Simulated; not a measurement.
# O8TaRb3, r2SCAN: a self-consistent calculation at fixed positions

Program: an electronic-structure code (development build), plane waves with its own PAW datasets. The cell is a slab in vacuum. It was generated, and needn't be a real material.

## Input

Lengths are in Å, energies in eV and positions fractional. Keys for the starting density, mixing and convergence are left out.

```yaml
crystal:
  lattice:
    - [6.305664, 0.0, 0.0]
    - [-2.472883, -5.845095, 0.0]
    - [0.0, 0.0, 16.449643]
  atoms:
    - { symbol: O, position: [0.096729, 0.179883, 0.120965] }
    - { symbol: O, position: [0.636307, 0.629489, 0.227155] }
    - { symbol: O, position: [0.707393, 0.021579, 0.034137] }
    - { symbol: O, position: [0.489972, 0.246514, 0.312313] }
    - { symbol: Ta, position: [0.012792, 0.979927, 0.00986] }
    - { symbol: Rb, position: [0.732692, 0.272442, 0.172577] }
    - { symbol: O, position: [0.289182, 0.139738, 0.10228] }
    - { symbol: O, position: [0.604238, 0.831883, 0.247269] }
    - { symbol: O, position: [0.1078, 0.46066, 0.283891] }
    - { symbol: O, position: [0.928549, 0.64636, 0.060499] }
    - { symbol: Rb, position: [0.090958, 0.904256, 0.255027] }
    - { symbol: Rb, position: [0.37161, 0.627737, 0.090875] }
kpoints:
  mp_grid: { grid: [3, 3, 1], shift: [0.0, 0.5, 0.0] }
magnetization:
  spin_polarized: false
scf:
  occupations: { method: fermi_dirac, width: 0.1126 }
  lower_state_search: "off"
hamiltonian:
  pseudopotentials: { kind: paw }
  xc: r2scan
basis:
  ecutwfc: 500
```

## Result

- Free energy: -24308.7935 eV per cell, -2025.7328 eV per atom (its zero depends on the PAW datasets)
- Energy extrapolated to zero smearing: -24308.4351 eV per cell
- Valence electrons: 88
- k-points at the start of the run: 5
- Spin: not polarised

Electrons near each atom are the smooth valence density's integral over a sphere (radii in Å: O 0.95, Ta 1.40, Rb 1.40). The spheres may overlap, only waves up to 11 Å⁻¹ are summed, and the values aren't ionic charges.

| Atom | Electrons |
|---|---|
| O 1 | 5.78 |
| O 2 | 5.52 |
| O 3 | 5.50 |
| O 4 | 5.21 |
| Ta 5 | 10.87 |
| Rb 6 | 7.51 |
| O 7 | 5.78 |
| O 8 | 5.53 |
| O 9 | 5.22 |
| O 10 | 5.45 |
| Rb 11 | 7.48 |
| Rb 12 | 7.49 |

Long-wave Fourier components of the smooth valence density, as the integral over the cell of the density times exp(-iG·r), in electrons:

| h k l | d, Å | Re | Im |
|---|---|---|---|
| 0 0 1 | 16.450 | 41.3 | -56.4 |
| 0 0 2 | 8.225 | -6.87 | -27.8 |
| 0 1 0 | 5.845 | 11.6 | -0.53 |
| 1 0 0 | 5.807 | 7.89 | 0.64 |
| 0 1 1 | 5.508 | 11.0 | 1.42 |
| 0 1 -1 | 5.508 | 14.5 | 1.88 |
| 0 0 3 | 5.483 | 10.1 | -2.22 |
| 1 0 1 | 5.476 | 11.4 | 2.89 |
| 1 0 -1 | 5.476 | 11.5 | -0.48 |
| 1 -1 0 | 5.273 | 12.8 | -1.05 |
| 1 -1 1 | 5.021 | 8.63 | -2.11 |
| 1 -1 -1 | 5.021 | 11.5 | 7.26 |
| 0 1 2 | 4.764 | 10.3 | -2.01 |
| 0 1 -2 | 4.764 | 13.3 | 3.82 |

This state isn't known to be the ground state.
